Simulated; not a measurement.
# P2S2U2, PBE0: a self-consistent calculation at fixed positions

Program: an electronic-structure code (development build), plane waves with its own PAW datasets. The cell matches entry 9008344 of the Crystallography Open Database, at 1.008 times its volume per atom.

## Input

Lengths are in Å, energies in eV and positions fractional. Keys for the starting density, mixing and convergence are left out.

```yaml
crystal:
  lattice:
    - [3.822523, 0.0, 0.0]
    - [0.0, 3.822523, 0.0]
    - [0.0, 0.0, 8.000932]
  atoms:
    - { symbol: P, position: [0.0, 0.0, 0.0] }
    - { symbol: P, position: [0.5, 0.5, 0.0] }
    - { symbol: S, position: [0.5, 0.0, 0.65] }
    - { symbol: S, position: [0.0, 0.5, 0.35] }
    - { symbol: U, position: [0.5, 0.0, 0.265], spin: 2.0 }
    - { symbol: U, position: [0.0, 0.5, 0.735], spin: -2.0 }
kpoints:
  mp_grid: { grid: [5, 5, 3], shift: [0, 0, 0] }
magnetization:
  spin_polarized: true
scf:
  occupations: { method: fermi_dirac }
hamiltonian:
  pseudopotentials: { kind: paw }
  xc: pbe0
basis:
  ecutwfc: 420
```

## Result

- Free energy: -31499.0763 eV per cell, -5249.8461 eV per atom (its zero depends on the PAW datasets)
- Energy extrapolated to zero smearing: -31499.0690 eV per cell
- Valence electrons: 50
- k-points at the start of the run: 12
- Spin: collinear
- Total spin moment of the cell: about 0.0 μB

Electrons near each atom are the smooth valence density's integral over a sphere (radii in Å: P 1.39, S 1.32, U 1.40). The spheres may overlap, only waves up to 11 Å⁻¹ are summed, and the values aren't ionic charges. The spin moments are the program's own, from other spheres that don't overlap.

| Atom | Electrons | Spin moment, μB |
|---|---|---|
| P 1 | 4.64 | 0.00 |
| P 2 | 4.64 | 0.00 |
| S 3 | 5.52 | 0.03 |
| S 4 | 5.52 | -0.03 |
| U 5 | 10.87 | 1.93 |
| U 6 | 10.87 | -1.93 |

Long-wave Fourier components of the smooth valence density, as the integral over the cell of the density times exp(-iG·r), in electrons:

| h k l | d, Å | Re | Im |
|---|---|---|---|
| 0 0 1 | 8.001 | 0.21 | 0.00 |
| 0 0 2 | 4.000 | -12.3 | 0.00 |
| 0 1 1 | 3.449 | 0.00 | -8.01 |
| 0 1 -1 | 3.449 | 0.00 | 8.01 |
| 1 0 1 | 3.449 | 0.00 | 8.01 |
| 1 0 -1 | 3.449 | 0.00 | -8.01 |
| 0 1 2 | 2.764 | 0.00 | -2.67 |
| 0 1 -2 | 2.764 | 0.00 | 2.67 |
| 1 0 2 | 2.764 | 0.00 | 2.67 |
| 1 0 -2 | 2.764 | 0.00 | -2.67 |
| 1 1 0 | 2.703 | -10.5 | 0.00 |
| 1 -1 0 | 2.703 | -10.5 | 0.00 |
| 0 0 3 | 2.667 | 8.75 | 0.00 |
| 1 1 1 | 2.561 | 5.38 | 0.00 |

This state isn't known to be the ground state. An open f shell has many self-consistent states, and a run often ends in a higher one.
